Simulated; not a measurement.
# Zn4P6Ca4B2, r2SCAN: a self-consistent calculation at fixed positions

Program: an electronic-structure code (development build), plane waves with its own PAW datasets. The cell is a known structure type with other elements put in, then strained and with its atoms displaced. It was generated, and needn't be a real material.

## Input

Lengths are in Å, energies in eV and positions fractional. Keys for the starting density, mixing and convergence are left out.

```yaml
crystal:
  lattice:
    - [2.034799, 3.494776, 0.005585]
    - [-2.016142, 3.484005, -0.005722]
    - [0.05996, -0.000422, 21.676278]
  atoms:
    - { symbol: Zn, position: [0.353999, 0.328893, 0.549444] }
    - { symbol: Zn, position: [0.671601, 0.641653, 0.042685] }
    - { symbol: Zn, position: [0.331134, 0.32662, 0.955785] }
    - { symbol: Zn, position: [0.690078, 0.644829, 0.458247] }
    - { symbol: P, position: [0.313975, 0.359695, 0.74815] }
    - { symbol: P, position: [0.678771, 0.639134, 0.248957] }
    - { symbol: Ca, position: [0.995689, 0.006277, 0.65616] }
    - { symbol: Ca, position: [0.990952, 0.011523, 0.157215] }
    - { symbol: Ca, position: [0.018293, 0.960916, 0.848033] }
    - { symbol: Ca, position: [0.010794, 0.012598, 0.336514] }
    - { symbol: P, position: [0.349926, 0.328085, 0.068534] }
    - { symbol: P, position: [0.702736, 0.648073, 0.571842] }
    - { symbol: P, position: [0.362262, 0.309139, 0.426779] }
    - { symbol: P, position: [0.65259, 0.696661, 0.92362] }
    - { symbol: B, position: [0.312319, 0.309317, 0.246478] }
    - { symbol: B, position: [0.665146, 0.67294, 0.749607] }
kpoints:
  mp_grid: { grid: [5, 5, 1], shift: [0.5, 0.0, 0.0] }
magnetization:
  spin_polarized: false
scf:
  occupations: { method: fermi_dirac }
  lower_state_search: "off"
hamiltonian:
  pseudopotentials: { kind: paw }
  xc: r2scan
basis:
  ecutwfc: 500
```

## Result

- Free energy: -25465.3301 eV per cell, -1591.5831 eV per atom (its zero depends on the PAW datasets)
- Energy extrapolated to zero smearing: -25465.2339 eV per cell
- Valence electrons: 124
- k-points at the start of the run: 13
- Spin: not polarised

Electrons near each atom are the smooth valence density's integral over a sphere (radii in Å: Zn 1.40, P 1.39, Ca 1.40, B 1.15). The spheres may overlap, only waves up to 11 Å⁻¹ are summed, and the values aren't ionic charges.

| Atom | Electrons |
|---|---|
| Zn 1 | 11.42 |
| Zn 2 | 11.41 |
| Zn 3 | 11.42 |
| Zn 4 | 11.39 |
| P 5 | 4.43 |
| P 6 | 4.50 |
| Ca 7 | 8.44 |
| Ca 8 | 8.42 |
| Ca 9 | 8.47 |
| Ca 10 | 8.42 |
| P 11 | 4.71 |
| P 12 | 4.72 |
| P 13 | 4.62 |
| P 14 | 4.73 |
| B 15 | 2.40 |
| B 16 | 2.35 |

Long-wave Fourier components of the smooth valence density, as its integral over the cell times exp(-iG·r), in electrons:

| h k l | d, Å | Re | Im |
|---|---|---|---|
| 0 0 1 | 21.676 | 0.66 | 0.41 |
| 0 0 2 | 10.838 | 21.0 | -0.84 |
| 0 0 3 | 7.225 | 0.89 | 3.38 |
| 0 0 4 | 5.419 | 4.76 | -0.46 |
| 0 0 5 | 4.335 | -0.76 | -0.78 |
| 0 0 6 | 3.613 | 2.24 | -0.41 |
| 1 0 0 | 3.512 | -1.17 | 1.06 |
| 0 1 0 | 3.495 | -3.68 | -1.72 |
| 1 1 0 | 3.489 | -1.14 | -0.52 |
| 1 0 1 | 3.469 | 6.65 | -2.72 |
| 1 0 -1 | 3.464 | -6.86 | -0.81 |
| 0 1 -1 | 3.453 | -2.69 | 1.37 |
| 0 1 1 | 3.448 | 3.75 | 0.94 |
| 1 1 -1 | 3.445 | 8.58 | 0.65 |

This state isn't known to be the ground state.
